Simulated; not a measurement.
# Li2AgGa, r2SCAN: a self-consistent calculation at fixed positions

Program: an electronic-structure code (development build), plane waves with its own PAW datasets. The cell is a known structure type with other elements put in, then strained and with its atoms displaced. It was generated, and needn't be a real material.

## Input

Lengths are in Å, energies in eV and positions fractional. Keys for the starting density, mixing and convergence are left out.

```yaml
crystal:
  lattice:
    - [0.029943, 3.291142, 3.190193]
    - [3.239045, 0.034571, 3.185565]
    - [3.209059, 3.256528, 0.064557]
  atoms:
    - { symbol: Li, position: [0.268817, 0.141826, 0.261645] }
    - { symbol: Ag, position: [0.766435, 0.728559, 0.827094] }
    - { symbol: Ga, position: [0.996651, 0.979988, 0.023582] }
    - { symbol: Li, position: [0.47604, 0.438384, 0.522329] }
kpoints:
  mp_grid: { grid: [5, 5, 5], shift: [0.5, 0.0, 0.5] }
magnetization:
  spin_polarized: false
scf:
  occupations: { method: methfessel_paxton, width: 0.0859 }
  lower_state_search: "off"
hamiltonian:
  pseudopotentials: { kind: paw }
  xc: r2scan
basis:
  ecutwfc: 500
```

## Result

- Free energy: -11805.2811 eV per cell, -2951.3203 eV per atom (its zero depends on the PAW datasets)
- Energy extrapolated to zero smearing: -11805.2811 eV per cell
- Valence electrons: 38
- k-points at the start of the run: 63
- Spin: not polarised

Electrons near each atom are the smooth valence density's integral over a sphere (radii in Å: Li 1.40, Ag 1.40, Ga 1.40). The spheres may overlap, only waves up to 11 Å⁻¹ are summed, and the values aren't ionic charges.

| Atom | Electrons |
|---|---|
| Li 1 | 2.75 |
| Ag 2 | 18.14 |
| Ga 3 | 11.92 |
| Li 4 | 2.75 |

Long-wave Fourier components of the smooth valence density, as the integral over the cell of the density times exp(-iG·r), in electrons:

| h k l | d, Å | Re | Im |
|---|---|---|---|
| 1 1 1 | 3.752 | 0.84 | -12.0 |
| 1 0 0 | 3.705 | 9.28 | 12.2 |
| 0 1 0 | 3.699 | 7.47 | 13.1 |
| 0 0 1 | 3.652 | 14.4 | 9.39 |
| 1 0 1 | 3.256 | -1.67 | 6.60 |
| 0 1 1 | 3.209 | -2.71 | 3.70 |
| 1 1 0 | 3.155 | -3.82 | 0.91 |
| 2 1 1 | 2.291 | 18.8 | -3.65 |
| 1 -1 0 | 2.286 | 19.7 | -4.60 |
| 1 1 2 | 2.285 | 16.3 | -8.00 |
| 1 2 1 | 2.271 | 18.5 | 0.44 |
| 0 1 -1 | 2.242 | 17.6 | 9.46 |
| 1 0 -1 | 2.229 | 19.3 | 5.17 |
| 2 1 2 | 1.970 | 12.9 | 1.22 |

This state isn't known to be the ground state.
